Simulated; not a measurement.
# Sb2Mn2Eu, PBE with spin-orbit coupling: a self-consistent calculation at fixed positions

Program: an electronic-structure code (development build), plane waves with its own PAW datasets. The cell matches entry 1525185 of the Crystallography Open Database, at 0.962 times its volume per atom.

## Input

Lengths are in Å, energies in eV and positions fractional. Keys for the starting density, mixing and convergence are left out.

```yaml
crystal:
  lattice:
    - [4.5115565, 0.0, 0.0]
    - [-2.25577825, 3.9071264, 0.0]
    - [0.0, 0.0, 7.56204]
  atoms:
    - { symbol: Sb, position: [0.3333, 0.6667, 0.26] }
    - { symbol: Sb, position: [0.6667, 0.3333, 0.74] }
    - { symbol: Mn, position: [0.3333, 0.6667, 0.62], spin: 4.5, spin_axis: [0.0, 0.0, 1.0] }
    - { symbol: Mn, position: [0.6667, 0.3333, 0.38], spin: -4.5, spin_axis: [0.0, 0.0, 1.0] }
    - { symbol: Eu, position: [0.0, 0.0, 0.0], spin: 7, spin_axis: [0.0, 0.0, 1.0] }
kpoints:
  mp_grid: { grid: [5, 5, 3], shift: [0.0, 0.0, 0.0] }
magnetization:
  noncollinear: true
  spin_orbit: true
scf:
  occupations: { method: fermi_dirac }
hamiltonian:
  pseudopotentials: { kind: paw_fr }
  xc: pbe
basis:
  ecutwfc: 420
```

## Result

- Free energy: -29549.1924 eV per cell, -5909.8385 eV per atom (its zero depends on the PAW datasets)
- Energy extrapolated to zero smearing: -29549.1316 eV per cell
- Valence electrons: 77
- k-points at the start of the run: 40
- Spin: spinor wavefunctions
- Total spin moment of the cell: about (0.0, 0.0, 6.8) μB

Electrons near each atom are the smooth valence density's integral over a sphere (radii in Å: Sb 1.40, Mn 1.40, Eu 1.40). The spheres may overlap, only waves up to 11 Å⁻¹ are summed, and the values aren't ionic charges. The spin moments are the program's own, under a smooth weight round each atom that overlaps its neighbours', so an atom can show some of a neighbour's spin and they needn't add up to the total.

| Atom | Electrons | Spin moment (x, y, z), μB |
|---|---|---|
| Sb 1 | 13.30 | 0.00, 0.00, -0.02 |
| Sb 2 | 13.31 | 0.00, 0.00, 0.00 |
| Mn 3 | 14.05 | 0.00, 0.00, 3.61 |
| Mn 4 | 14.05 | 0.00, 0.00, -3.62 |
| Eu 5 | 14.76 | 0.00, 0.00, 6.33 |

Long-wave Fourier components of the smooth valence density, as its integral over the cell times exp(-iG·r), in electrons:

| h k l | d, Å | Re | Im |
|---|---|---|---|
| 0 0 1 | 7.562 | -6.94 | -0.01 |
| 0 1 0 | 3.907 | -10.8 | -0.01 |
| 1 0 0 | 3.907 | -10.8 | 0.01 |
| 1 -1 0 | 3.907 | -10.8 | -0.01 |
| 0 0 2 | 3.781 | -7.94 | -0.01 |
| 0 1 1 | 3.471 | 23.6 | -0.01 |
| 0 1 -1 | 3.471 | 15.7 | 0.00 |
| 1 0 1 | 3.471 | 15.7 | 0.00 |
| 1 0 -1 | 3.471 | 23.6 | 0.01 |
| 1 -1 1 | 3.471 | 23.6 | -0.01 |
| 1 -1 -1 | 3.471 | 15.7 | 0.00 |
| 0 1 2 | 2.717 | 31.3 | 0.01 |
| 0 1 -2 | 2.717 | 1.36 | 0.00 |
| 1 0 2 | 2.717 | 1.36 | 0.00 |

This state isn't known to be the ground state.
